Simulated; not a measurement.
# Lu4S8Mg2, r2SCAN: a self-consistent calculation at fixed positions

Program: an electronic-structure code (development build), plane waves with its own PAW datasets. The cell is a slab in vacuum. It was generated, and needn't be a real material.

## Input

Lengths are in Å, energies in eV and positions fractional. Keys for the starting density, mixing and convergence are left out.

```yaml
crystal:
  lattice:
    - [7.539189, 0.0, 0.0]
    - [3.770222, 6.589506, 0.0]
    - [0.0, 0.0, 13.826036]
  atoms:
    - { symbol: Lu, position: [0.800397, 0.819296, 0.249202] }
    - { symbol: Lu, position: [0.621124, 0.674711, 0.029849] }
    - { symbol: Lu, position: [0.82375, 0.300783, 0.250836] }
    - { symbol: Lu, position: [0.343645, 0.806773, 0.247624] }
    - { symbol: S, position: [0.476475, 0.478837, 0.133162] }
    - { symbol: S, position: [0.997139, 0.969575, 0.131218] }
    - { symbol: S, position: [0.499945, 0.989208, 0.135624] }
    - { symbol: S, position: [0.650574, 0.134267, 0.362381] }
    - { symbol: S, position: [0.664188, 0.629452, 0.357561] }
    - { symbol: S, position: [0.165536, 0.138653, 0.357142] }
    - { symbol: S, position: [0.970783, 0.48831, 0.147407] }
    - { symbol: S, position: [0.150991, 0.657186, 0.356496] }
    - { symbol: Mg, position: [0.313329, 0.336192, 0.410478] }
    - { symbol: Mg, position: [0.337387, 0.320747, 0.092825] }
kpoints:
  mp_grid: { grid: [3, 3, 1], shift: [0.0, 0.5, 0.0] }
magnetization:
  spin_polarized: false
scf:
  occupations: { method: fermi_dirac, width: 0.0242 }
  lower_state_search: "off"
hamiltonian:
  pseudopotentials: { kind: paw }
  xc: r2scan
basis:
  ecutwfc: 500
```

## Result

- Free energy: -70094.1874 eV per cell, -5006.7277 eV per atom (its zero depends on the PAW datasets)
- Energy extrapolated to zero smearing: -70094.1833 eV per cell
- Valence electrons: 168
- k-points at the start of the run: 5
- Spin: not polarised

Electrons near each atom are the smooth valence density's integral over a sphere (radii in Å: Lu 1.40, S 1.32, Mg 1.40). The spheres may overlap, only waves up to 11 Å⁻¹ are summed, and the values aren't ionic charges.

| Atom | Electrons |
|---|---|
| Lu 1 | 22.96 |
| Lu 2 | 22.74 |
| Lu 3 | 22.86 |
| Lu 4 | 22.88 |
| S 5 | 5.58 |
| S 6 | 5.33 |
| S 7 | 5.57 |
| S 8 | 5.41 |
| S 9 | 5.41 |
| S 10 | 5.38 |
| S 11 | 5.43 |
| S 12 | 5.40 |
| Mg 13 | 9.18 |
| Mg 14 | 9.41 |

Long-wave Fourier components of the smooth valence density, as its integral over the cell times exp(-iG·r), in electrons:

| h k l | d, Å | Re | Im |
|---|---|---|---|
| 0 0 1 | 13.826 | 24.3 | -124 |
| 0 0 2 | 6.913 | -47.2 | -9.41 |
| 0 1 0 | 6.590 | -7.63 | 25.1 |
| 1 1 0 | 6.544 | -3.63 | -24.7 |
| 1 0 0 | 6.544 | -19.3 | 22.8 |
| 0 1 1 | 5.949 | 6.70 | 15.9 |
| 0 1 -1 | 5.949 | -24.4 | 23.1 |
| 1 1 1 | 5.915 | -19.2 | -25.3 |
| 1 1 -1 | 5.915 | 8.94 | -14.6 |
| 1 0 1 | 5.915 | 0.28 | 17.7 |
| 1 0 -1 | 5.915 | -33.5 | 12.5 |
| 0 1 2 | 4.770 | -12.8 | -4.79 |
| 0 1 -2 | 4.770 | -28.1 | -10.2 |
| 1 1 2 | 4.753 | -26.4 | 6.27 |

This state isn't known to be the ground state.
